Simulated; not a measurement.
# La3Mg3Tl3, a composed functional: a self-consistent calculation at fixed positions

Program: an electronic-structure code (development build), plane waves with its own PAW datasets. The cell is strained, with displaced atoms. It was generated, and needn't be a real material.

## Input

Lengths are in Å, energies in eV and positions fractional. Keys for the starting density, mixing and convergence are left out.

```yaml
crystal:
  lattice:
    - [8.15787, -0.022829, 0.151412]
    - [-4.098705, 6.486007, 0.043755]
    - [0.092603, 0.084365, 4.980529]
  atoms:
    - { symbol: La, position: [0.433239, 0.997988, 0.993516] }
    - { symbol: La, position: [0.567507, 0.567878, 0.010527] }
    - { symbol: La, position: [0.009571, 0.434499, 0.004268] }
    - { symbol: Mg, position: [0.75569, 0.000541, 0.516733] }
    - { symbol: Mg, position: [0.239345, 0.240992, 0.504077] }
    - { symbol: Mg, position: [0.998397, 0.750787, 0.503245] }
    - { symbol: Tl, position: [0.996328, 0.997705, 0.003788] }
    - { symbol: Tl, position: [0.653652, 0.322979, 0.496066] }
    - { symbol: Tl, position: [0.338794, 0.669875, 0.490511] }
kpoints:
  mp_grid: { grid: [3, 3, 4], shift: [0.0, 0.0, 0.5] }
magnetization:
  spin_polarized: false
scf:
  occupations: { method: gaussian, width: 0.1324 }
  lower_state_search: "off"
hamiltonian:
  pseudopotentials: { kind: paw }
  xc: { exchange: r2scan, correlation: pbe }
basis:
  ecutwfc: 500
```

## Result

- Free energy: -58945.1163 eV per cell, -6549.4574 eV per atom (its zero depends on the PAW datasets)
- Energy extrapolated to zero smearing: -58945.1145 eV per cell
- Valence electrons: 102
- k-points at the start of the run: 18
- Spin: not polarised

Electrons near each atom are the smooth valence density's integral over a sphere (radii in Å: La 1.40, Mg 1.40, Tl 1.40). The spheres may overlap, only waves up to 11 Å⁻¹ are summed, and the values aren't ionic charges.

| Atom | Electrons |
|---|---|
| La 1 | 8.15 |
| La 2 | 8.13 |
| La 3 | 8.13 |
| Mg 4 | 8.83 |
| Mg 5 | 8.85 |
| Mg 6 | 8.83 |
| Tl 7 | 11.40 |
| Tl 8 | 11.46 |
| Tl 9 | 11.48 |

Long-wave Fourier components of the smooth valence density, as its integral over the cell times exp(-iG·r), in electrons:

| h k l | d, Å | Re | Im |
|---|---|---|---|
| 1 -1 0 | 6.920 | 2.72 | 0.70 |
| 1 0 0 | 6.878 | 1.64 | -0.42 |
| 0 1 0 | 6.471 | 3.30 | 0.13 |
| 0 0 1 | 4.976 | -14.1 | -0.20 |
| 1 0 1 | 4.131 | 4.80 | 0.45 |
| 2 -1 0 | 4.077 | 13.8 | -4.83 |
| 1 -1 1 | 4.064 | 4.54 | 0.35 |
| 1 -1 -1 | 4.016 | 4.95 | 0.53 |
| 0 1 1 | 4.014 | 4.53 | 2.25 |
| 1 0 -1 | 3.938 | 5.86 | -0.31 |
| 0 1 -1 | 3.878 | 3.55 | -1.22 |
| 1 -2 0 | 3.824 | 12.3 | 6.31 |
| 1 1 0 | 3.803 | 11.9 | 7.38 |
| 2 -2 0 | 3.460 | 3.06 | 0.18 |

This state isn't known to be the ground state.
